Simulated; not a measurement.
# Pt2F6, revPBE: a self-consistent calculation at fixed positions

Program: an electronic-structure code (development build), plane waves with its own PAW datasets. The cell is a known structure type with other elements put in, then strained and with its atoms displaced. It was generated, and needn't be a real material.

## Input

Lengths are in Å, energies in eV and positions fractional. Keys for the starting density, mixing and convergence are left out.

```yaml
crystal:
  lattice:
    - [0.028044, -2.791138, 4.139153]
    - [2.294165, -1.623871, -4.130251]
    - [3.263539, 1.650303, 4.185194]
  atoms:
    - { symbol: Pt, position: [0.017326, 0.997324, 0.007842] }
    - { symbol: Pt, position: [0.47652, 0.486549, 0.49273] }
    - { symbol: F, position: [0.412273, 0.905113, 0.750682] }
    - { symbol: F, position: [0.096948, 0.237284, 0.739884] }
    - { symbol: F, position: [0.759266, 0.595977, 0.75102] }
    - { symbol: F, position: [0.571096, 0.07233, 0.259931] }
    - { symbol: F, position: [0.909171, 0.751305, 0.251649] }
    - { symbol: F, position: [0.234059, 0.39785, 0.252828] }
kpoints:
  mp_grid: { grid: [5, 4, 4], shift: [0.0, 0.0, 0.0] }
magnetization:
  spin_polarized: false
scf:
  occupations: { method: fermi_dirac }
  lower_state_search: "off"
hamiltonian:
  pseudopotentials: { kind: paw }
  xc: revpbe
basis:
  ecutwfc: 420
```

## Result

- Free energy: -29916.1916 eV per cell, -3739.5239 eV per atom (its zero depends on the PAW datasets)
- Energy extrapolated to zero smearing: -29916.1073 eV per cell
- Valence electrons: 78
- k-points at the start of the run: 42
- Spin: not polarised

Electrons near each atom are the smooth valence density's integral over a sphere (radii in Å: Pt 1.40, F 0.96). The spheres may overlap, only waves up to 11 Å⁻¹ are summed, and the values aren't ionic charges.

| Atom | Electrons |
|---|---|
| Pt 1 | 17.20 |
| Pt 2 | 17.13 |
| F 3 | 6.74 |
| F 4 | 6.73 |
| F 5 | 6.67 |
| F 6 | 6.68 |
| F 7 | 6.74 |
| F 8 | 6.77 |

Long-wave Fourier components of the smooth valence density, as its integral over the cell times exp(-iG·r), in electrons:

| h k l | d, Å | Re | Im |
|---|---|---|---|
| 0 0 1 | 4.727 | -0.92 | -1.31 |
| 1 -1 1 | 4.147 | 0.24 | -3.53 |
| 0 1 0 | 4.145 | 1.19 | -0.31 |
| 1 0 0 | 4.113 | 0.45 | -4.07 |
| 1 0 1 | 3.716 | 24.9 | 0.51 |
| 1 -1 0 | 3.680 | 26.0 | -0.95 |
| 0 1 -1 | 3.677 | 25.5 | 2.04 |
| 1 -1 2 | 2.753 | 18.7 | -1.41 |
| 0 1 1 | 2.753 | 18.5 | 1.33 |
| 1 0 -1 | 2.719 | 19.0 | 0.61 |
| 1 -2 1 | 2.498 | 3.33 | -0.39 |
| 2 -1 1 | 2.496 | 4.48 | -0.11 |
| 1 1 0 | 2.494 | 1.29 | 0.27 |
| 1 0 2 | 2.389 | -0.77 | -4.16 |

This state isn't known to be the ground state.
